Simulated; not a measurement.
# NiMnF6, PBE +U: a self-consistent calculation at fixed positions

Program: an electronic-structure code (development build), plane waves with its own PAW datasets. The cell is a known structure type with other elements put in, at an estimated volume. It was generated, and needn't be a real material.

## Input

Lengths are in Å, energies in eV and positions fractional. Keys for the starting density, mixing and convergence are left out.

```yaml
crystal:
  lattice:
    - [2.581607, 4.471467, 0.0]
    - [-2.581607, 4.471467, 0.0]
    - [0.0, -2.980978, 4.497054]
  atoms:
    - { symbol: Ni, position: [0.0, 0.0, 0.0] }
    - { symbol: Mn, position: [0.5, 0.5, 0.5] }
    - { symbol: F, position: [0.421, 0.809, 0.249] }
    - { symbol: F, position: [0.019, 0.421, 0.249] }
    - { symbol: F, position: [0.809, 0.019, 0.249] }
    - { symbol: F, position: [0.579, 0.191, 0.751] }
    - { symbol: F, position: [0.981, 0.579, 0.751] }
    - { symbol: F, position: [0.191, 0.981, 0.751] }
kpoints:
  mp_grid: { grid: [4, 4, 4], shift: [0.0, 0.0, 0.0] }
magnetization:
  spin_polarized: true
scf:
  occupations: { method: fermi_dirac }
hamiltonian:
  pseudopotentials: { kind: paw }
  xc: pbe
  hubbard:
    projectors: all-electron-ortho-atomic
    sites:
      - { species: Mn, l: d, u_eff: 3.17 }
      - { species: Ni, l: d, u_eff: 3.03 }
    double_counting: amf
basis:
  ecutwfc: 420
```

## Result

- Free energy: -14586.4204 eV per cell, -1823.3026 eV per atom (its zero depends on the PAW datasets)
- Energy extrapolated to zero smearing: -14586.4059 eV per cell
- Valence electrons: 75
- k-points at the start of the run: 14
- Spin: collinear
- Total spin moment of the cell: about 1.0 μB

Electrons near each atom are the smooth valence density's integral over a sphere (radii in Å: Ni 1.38, Mn 1.40, F 0.96). The spheres may overlap, only waves up to 11 Å⁻¹ are summed, and the values aren't ionic charges. The spin moments are the program's own, from other spheres that don't overlap.

| Atom | Electrons | Spin moment, μB |
|---|---|---|
| Ni 1 | 17.78 | 0.34 |
| Mn 2 | 13.44 | 0.76 |
| F 3 | 6.60 | -0.03 |
| F 4 | 6.60 | -0.03 |
| F 5 | 6.60 | -0.03 |
| F 6 | 6.60 | -0.03 |
| F 7 | 6.60 | -0.03 |
| F 8 | 6.60 | -0.03 |

Long-wave Fourier components of the smooth valence density, as its integral over the cell times exp(-iG·r), in electrons:

| h k l | d, Å | Re | Im |
|---|---|---|---|
| 0 0 1 | 4.497 | 3.41 | 0.00 |
| 1 1 -1 | 4.244 | 9.06 | 0.00 |
| 0 1 0 | 4.244 | 9.06 | 0.00 |
| 1 0 0 | 4.244 | 9.06 | 0.00 |
| 1 1 0 | 3.727 | 21.6 | 0.00 |
| 0 1 -1 | 3.727 | 21.6 | 0.00 |
| 1 0 -1 | 3.727 | 21.6 | 0.00 |
| 0 1 1 | 2.693 | 25.5 | 0.00 |
| 1 0 1 | 2.693 | 25.5 | 0.00 |
| 1 1 -2 | 2.693 | 25.5 | 0.00 |
| 1 2 -1 | 2.582 | 8.39 | 0.00 |
| 2 1 -1 | 2.582 | 8.39 | 0.00 |
| 1 -1 0 | 2.582 | 8.39 | 0.00 |
| 1 1 1 | 2.310 | -1.60 | 0.00 |

This state isn't known to be the ground state.
